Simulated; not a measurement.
# Cr4Be2, a composed functional: a self-consistent calculation at fixed positions

Program: an electronic-structure code (development build), plane waves with its own PAW datasets. The cell is a known structure type with other elements put in, then strained and with its atoms displaced. It was generated, and needn't be a real material.

## Input

Lengths are in Å, energies in eV and positions fractional. Keys for the starting density, mixing and convergence are left out.

```yaml
crystal:
  lattice:
    - [3.297616, 0.005377, 0.013019]
    - [0.005377, 3.258377, -0.019114]
    - [0.022991, -0.033755, 5.764118]
  atoms:
    - { symbol: Cr, position: [0.998467, 0.011877, 0.001843] }
    - { symbol: Cr, position: [0.484268, 0.496926, 9.2e-05] }
    - { symbol: Cr, position: [0.445499, 0.034618, 0.66689] }
    - { symbol: Cr, position: [0.010637, 0.535268, 0.313046] }
    - { symbol: Be, position: [0.513543, 0.955479, 0.277997] }
    - { symbol: Be, position: [0.962472, 0.507656, 0.72193] }
kpoints:
  mp_grid: { grid: [6, 6, 3], shift: [0.0, 0.0, 0.5] }
magnetization:
  spin_polarized: false
scf:
  occupations: { method: fermi_dirac }
  lower_state_search: "off"
hamiltonian:
  pseudopotentials: { kind: paw }
  xc: { exchange: r2scan, correlation: pbe }
basis:
  ecutwfc: 500
```

## Result

- Free energy: -13711.9771 eV per cell, -2285.3295 eV per atom (its zero depends on the PAW datasets)
- Energy extrapolated to zero smearing: -13711.9057 eV per cell
- Valence electrons: 60
- k-points at the start of the run: 56
- Spin: not polarised

Electrons near each atom are the smooth valence density's integral over a sphere (radii in Å: Cr 1.40, Be 1.31). The spheres may overlap, only waves up to 11 Å⁻¹ are summed, and the values aren't ionic charges.

| Atom | Electrons |
|---|---|
| Cr 1 | 14.50 |
| Cr 2 | 14.50 |
| Cr 3 | 13.66 |
| Cr 4 | 13.82 |
| Be 5 | 2.87 |
| Be 6 | 2.72 |

Long-wave Fourier components of the smooth valence density, as its integral over the cell times exp(-iG·r), in electrons:

| h k l | d, Å | Re | Im |
|---|---|---|---|
| 0 0 1 | 5.764 | 13.3 | -0.85 |
| 1 0 0 | 3.297 | 0.59 | -4.67 |
| 0 1 0 | 3.258 | -0.05 | -0.61 |
| 0 0 2 | 2.882 | 6.12 | -1.62 |
| 1 0 1 | 2.872 | 2.83 | -13.8 |
| 1 0 -1 | 2.852 | -1.18 | 15.6 |
| 0 1 -1 | 2.851 | -4.73 | -15.3 |
| 0 1 1 | 2.822 | 2.66 | 13.8 |
| 1 1 0 | 2.322 | -0.09 | 1.51 |
| 1 -1 0 | 2.314 | 0.83 | -3.90 |
| 1 0 2 | 2.179 | -3.30 | 11.4 |
| 0 1 -2 | 2.171 | 3.81 | 9.85 |
| 1 0 -2 | 2.161 | 0.13 | -9.61 |
| 1 -1 1 | 2.158 | 22.2 | 4.58 |

This state isn't known to be the ground state.
